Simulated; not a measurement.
# Sc2Zn4, r2SCAN: a self-consistent calculation at fixed positions

Program: an electronic-structure code (development build), plane waves with its own PAW datasets. The cell is a known structure type with other elements put in, at an estimated volume. It was generated, and needn't be a real material.

## Input

Lengths are in Å, energies in eV and positions fractional. Keys for the starting density, mixing and convergence are left out.

```yaml
crystal:
  lattice:
    - [0.0, 3.796259, 3.796259]
    - [3.796259, 0.0, 3.796259]
    - [3.796259, 3.796259, 0.0]
  atoms:
    - { symbol: Sc, position: [0.0, 0.0, 0.0] }
    - { symbol: Sc, position: [0.25, 0.25, 0.25] }
    - { symbol: Zn, position: [0.625, 0.625, 0.625] }
    - { symbol: Zn, position: [0.125, 0.625, 0.625] }
    - { symbol: Zn, position: [0.625, 0.625, 0.125] }
    - { symbol: Zn, position: [0.625, 0.125, 0.625] }
kpoints:
  mp_grid: { grid: [4, 4, 4], shift: [0.0, 0.0, 0.0] }
magnetization:
  spin_polarized: false
scf:
  occupations: { method: tetrahedron }
  lower_state_search: "off"
hamiltonian:
  pseudopotentials: { kind: paw }
  xc: r2scan
basis:
  ecutwfc: 500
```

## Result

- Free energy: -17585.9129 eV per cell, -2930.9855 eV per atom (its zero depends on the PAW datasets)
- Valence electrons: 70
- k-points at the start of the run: 8
- Spin: not polarised

Electrons near each atom are the smooth valence density's integral over a sphere (radii in Å: Sc 1.40, Zn 1.40). The spheres may overlap, only waves up to 11 Å⁻¹ are summed, and the values aren't ionic charges.

| Atom | Electrons |
|---|---|
| Sc 1 | 9.43 |
| Sc 2 | 9.43 |
| Zn 3 | 11.38 |
| Zn 4 | 11.38 |
| Zn 5 | 11.38 |
| Zn 6 | 11.38 |

Long-wave Fourier components of the smooth valence density, as the integral over the cell of the density times exp(-iG·r), in electrons:

| h k l | d, Å | Re | Im |
|---|---|---|---|
| 0 0 1 | 4.383 | -6.04 | 6.04 |
| 0 1 0 | 4.383 | -6.04 | 6.04 |
| 1 0 0 | 4.383 | -6.04 | 6.04 |
| 1 1 1 | 4.383 | -6.04 | -6.04 |
| 0 1 -1 | 2.684 | 11.2 | 0.00 |
| 1 0 -1 | 2.684 | 11.2 | 0.00 |
| 1 1 2 | 2.684 | 11.2 | 0.00 |
| 1 -1 0 | 2.684 | 11.2 | 0.00 |
| 1 2 1 | 2.684 | 11.2 | 0.00 |
| 2 1 1 | 2.684 | 11.2 | 0.00 |
| 0 1 2 | 2.289 | 14.9 | 14.9 |
| 0 2 1 | 2.289 | 14.9 | 14.9 |
| 1 0 2 | 2.289 | 14.9 | 14.9 |
| 1 1 -1 | 2.289 | 14.9 | -14.9 |

This state isn't known to be the ground state.
